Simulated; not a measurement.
# Pd8Bi8, RPBE: a self-consistent calculation at fixed positions

Program: an electronic-structure code (development build), plane waves with its own PAW datasets. The cell is a crystal's, with a point defect. It was generated, and needn't be a real material.

## Input

Lengths are in Å, energies in eV and positions fractional. Keys for the starting density, mixing and convergence are left out.

```yaml
crystal:
  lattice:
    - [4.415155, 3.730221, -0.070062]
    - [4.245837, -3.525549, 0.048791]
    - [0.026047, 0.175929, -10.614558]
  atoms:
    - { symbol: Pd, position: [0.133769, 0.865119, 0.732818] }
    - { symbol: Pd, position: [0.878492, 0.101114, 0.227276] }
    - { symbol: Pd, position: [0.607396, 0.398968, 0.726507] }
    - { symbol: Pd, position: [0.365664, 0.641584, 0.223496] }
    - { symbol: Pd, position: [0.446066, 0.171338, 0.546425] }
    - { symbol: Pd, position: [0.601916, 0.856595, 0.063391] }
    - { symbol: Pd, position: [0.892434, 0.56521, 0.559075] }
    - { symbol: Bi, position: [0.130428, 0.389312, 0.044486] }
    - { symbol: Bi, position: [0.081657, 0.904914, 0.993864] }
    - { symbol: Bi, position: [0.895454, 0.149632, 0.520822] }
    - { symbol: Bi, position: [0.660437, 0.345091, 0.996155] }
    - { symbol: Bi, position: [0.34659, 0.65467, 0.495273] }
    - { symbol: Bi, position: [0.425276, 0.123987, 0.286063] }
    - { symbol: Bi, position: [0.598712, 0.874004, 0.793524] }
    - { symbol: Pd, position: [0.851872, 0.622998, 0.250466] }
    - { symbol: Bi, position: [0.182102, 0.381066, 0.78451] }
kpoints:
  mp_grid: { grid: [3, 4, 2], shift: [0.0, 0.0, 0.0] }
magnetization:
  spin_polarized: false
scf:
  occupations: { method: gaussian, width: 0.0156 }
  lower_state_search: "off"
hamiltonian:
  pseudopotentials: { kind: paw }
  xc: rpbe
basis:
  ecutwfc: 420
```

## Result

- Free energy: -155138.5219 eV per cell, -9696.1576 eV per atom (its zero depends on the PAW datasets)
- Energy extrapolated to zero smearing: -155138.5208 eV per cell
- Valence electrons: 264
- k-points at the start of the run: 14
- Spin: not polarised

Electrons near each atom are the smooth valence density's integral over a sphere (radii in Å: Pd 1.40, Bi 1.40). The spheres may overlap, only waves up to 11 Å⁻¹ are summed, and the values aren't ionic charges.

| Atom | Electrons |
|---|---|
| Pd 1 | 17.38 |
| Pd 2 | 17.33 |
| Pd 3 | 17.56 |
| Pd 4 | 17.34 |
| Pd 5 | 17.47 |
| Pd 6 | 17.44 |
| Pd 7 | 17.49 |
| Bi 8 | 13.15 |
| Bi 9 | 13.00 |
| Bi 10 | 13.05 |
| Bi 11 | 12.95 |
| Bi 12 | 12.83 |
| Bi 13 | 12.89 |
| Bi 14 | 12.88 |
| Pd 15 | 17.19 |
| Bi 16 | 13.02 |

Long-wave Fourier components of the smooth valence density, as its integral over the cell times exp(-iG·r), in electrons:

| h k l | d, Å | Re | Im |
|---|---|---|---|
| 0 0 1 | 10.610 | 1.41 | -0.70 |
| 1 0 0 | 5.689 | -7.31 | 7.37 |
| 0 1 0 | 5.432 | -5.52 | 2.33 |
| 0 0 2 | 5.305 | -14.5 | -38.1 |
| 1 0 1 | 5.074 | 11.8 | 1.30 |
| 1 0 -1 | 4.956 | -8.36 | 4.67 |
| 0 1 -1 | 4.880 | 0.00 | 16.0 |
| 0 1 1 | 4.792 | 17.0 | 5.68 |
| 1 1 0 | 4.327 | 5.88 | 4.97 |
| 1 1 1 | 4.012 | -2.82 | 2.04 |
| 1 1 -1 | 4.001 | 0.83 | -10.9 |
| 1 0 2 | 3.936 | 13.5 | -0.72 |
| 0 1 -2 | 3.838 | -0.17 | -19.8 |
| 1 0 -2 | 3.826 | -6.07 | 4.63 |

This state isn't known to be the ground state.
